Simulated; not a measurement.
# CuCoP2O7, a composed functional: a self-consistent calculation at fixed positions

Program: an electronic-structure code (development build), plane waves with its own PAW datasets. The cell is disordered. It was generated, and needn't be a real material.

## Input

Lengths are in Å, energies in eV and positions fractional. Keys for the starting density, mixing and convergence are left out.

```yaml
crystal:
  lattice:
    - [4.32273, 0.606042, 0.592346]
    - [-0.469005, 5.735098, 0.057616]
    - [0.21939, -1.130223, 5.229586]
  atoms:
    - { symbol: Cu, position: [0.347186, 0.292701, 0.857637] }
    - { symbol: Co, position: [0.873342, 0.636799, 0.081469] }
    - { symbol: P, position: [0.779593, 0.451967, 0.518639] }
    - { symbol: P, position: [0.587772, 0.007002, 0.411209] }
    - { symbol: O, position: [0.320764, 0.316837, 0.320781] }
    - { symbol: O, position: [0.743226, 0.247375, 0.115645] }
    - { symbol: O, position: [0.298371, 0.64223, 0.585474] }
    - { symbol: O, position: [0.10218, 0.887757, 0.440245] }
    - { symbol: O, position: [0.880642, 0.138178, 0.720285] }
    - { symbol: O, position: [0.084637, 0.031035, 0.140636] }
    - { symbol: O, position: [0.36368, 0.748035, 0.109073] }
kpoints:
  mp_grid: { grid: [4, 3, 4], shift: [0.5, 0.5, 0.5] }
magnetization:
  spin_polarized: false
scf:
  occupations: { method: fermi_dirac }
  lower_state_search: "off"
hamiltonian:
  pseudopotentials: { kind: paw }
  xc: { exchange: r2scan, correlation: pbesol }
basis:
  ecutwfc: 500
```

## Result

- Free energy: -17251.2771 eV per cell, -1568.2979 eV per atom (its zero depends on the PAW datasets)
- Energy extrapolated to zero smearing: -17251.1606 eV per cell
- Valence electrons: 88
- k-points at the start of the run: 24
- Spin: not polarised

Electrons near each atom are the smooth valence density's integral over a sphere (radii in Å: Cu 1.40, Co 1.39, P 1.39, O 0.95). The spheres may overlap, only waves up to 11 Å⁻¹ are summed, and the values aren't ionic charges.

| Atom | Electrons |
|---|---|
| Cu 1 | 17.98 |
| Co 2 | 15.97 |
| P 3 | 3.86 |
| P 4 | 3.96 |
| O 5 | 5.37 |
| O 6 | 5.37 |
| O 7 | 5.32 |
| O 8 | 5.32 |
| O 9 | 5.38 |
| O 10 | 5.31 |
| O 11 | 5.40 |

Long-wave Fourier components of the smooth valence density, as its integral over the cell times exp(-iG·r), in electrons:

| h k l | d, Å | Re | Im |
|---|---|---|---|
| 0 1 0 | 5.611 | -7.06 | -8.68 |
| 0 0 1 | 5.176 | 16.4 | -5.27 |
| 1 0 0 | 4.342 | 3.66 | -9.48 |
| 0 1 -1 | 4.292 | -23.4 | -1.41 |
| 1 0 1 | 3.620 | 10.0 | -4.05 |
| 1 1 0 | 3.595 | -2.12 | 11.0 |
| 0 1 1 | 3.453 | 7.18 | -5.35 |
| 1 -1 0 | 3.293 | 11.9 | -13.4 |
| 1 -1 1 | 3.151 | -1.22 | -5.15 |
| 1 0 -1 | 3.095 | -6.48 | 12.7 |
| 1 1 -1 | 2.962 | -6.08 | 2.15 |
| 1 1 1 | 2.943 | -23.4 | 1.27 |
| 0 2 0 | 2.805 | -19.7 | -7.04 |
| 0 2 -1 | 2.724 | -10.6 | -2.80 |

This state isn't known to be the ground state.
